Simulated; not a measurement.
# ScMnS2, B3LYP: a self-consistent calculation at fixed positions

Program: an electronic-structure code (development build), plane waves with its own PAW datasets. The cell is a known structure type with other elements put in, then strained and with its atoms displaced. It was generated, and needn't be a real material.

## Input

Lengths are in Å, energies in eV and positions fractional. Keys for the starting density, mixing and convergence are left out.

```yaml
crystal:
  lattice:
    - [3.49764, -0.042025, -0.032294]
    - [-1.785215, 3.164545, 0.064568]
    - [-1.819089, 1.16951, 6.538822]
  atoms:
    - { symbol: Sc, position: [0.037861, 0.037182, 0.98467] }
    - { symbol: Mn, position: [0.54034, 0.535118, 0.509463], spin: 4.5 }
    - { symbol: S, position: [0.238027, 0.793918, 0.679291] }
    - { symbol: S, position: [0.66179, 0.183333, 0.291957] }
kpoints:
  mp_grid: { grid: [4, 4, 2], shift: [0, 0, 0] }
magnetization:
  spin_polarized: true
scf:
  occupations: { method: fermi_dirac }
hamiltonian:
  pseudopotentials: { kind: paw }
  xc: b3lyp
basis:
  ecutwfc: 420
```

## Result

The hybrid ran on the mesh above. Its free energy and density were then corrected to a 6×6×3 mesh, by adding the change that a BLYP run showed between the two meshes.

- Free energy: -7863.8335 eV per cell, -1965.9584 eV per atom (its zero depends on the PAW datasets)
- Valence electrons: 38
- k-points at the start of the run: 20
- Spin: collinear
- Total spin moment of the cell: about 4.1 μB

Electrons near each atom are the smooth valence density's integral over a sphere (radii in Å: Sc 1.40, Mn 1.40, S 1.32). The spheres may overlap, only waves up to 11 Å⁻¹ are summed, and the values aren't ionic charges. The spin moments are the program's own, from other spheres that don't overlap.

| Atom | Electrons | Spin moment, μB |
|---|---|---|
| Sc 1 | 9.37 | -0.27 |
| Mn 2 | 14.54 | 3.94 |
| S 3 | 5.65 | 0.07 |
| S 4 | 5.54 | 0.05 |

Long-wave Fourier components of the smooth valence density, as its integral over the cell times exp(-iG·r), in electrons:

| h k l | d, Å | Re | Im |
|---|---|---|---|
| 0 0 1 | 6.503 | -7.74 | 1.37 |
| 0 0 2 | 3.252 | 12.7 | -0.85 |
| 0 1 0 | 3.087 | -2.11 | 0.94 |
| 1 -1 -1 | 3.062 | -2.81 | -0.74 |
| 0 1 1 | 3.018 | 10.8 | -4.71 |
| 1 0 0 | 2.990 | -5.20 | 0.73 |
| 1 -1 0 | 2.917 | 11.4 | -1.65 |
| 1 0 -1 | 2.890 | 11.6 | -4.94 |
| 1 -1 -2 | 2.645 | 18.6 | -0.06 |
| 0 1 -1 | 2.605 | 17.7 | -3.39 |
| 1 0 1 | 2.571 | 17.8 | -2.13 |
| 0 1 2 | 2.485 | -2.16 | 3.13 |
| 1 0 -2 | 2.392 | -1.56 | -0.54 |
| 1 -1 1 | 2.385 | -2.48 | 1.72 |

This state isn't known to be the ground state.
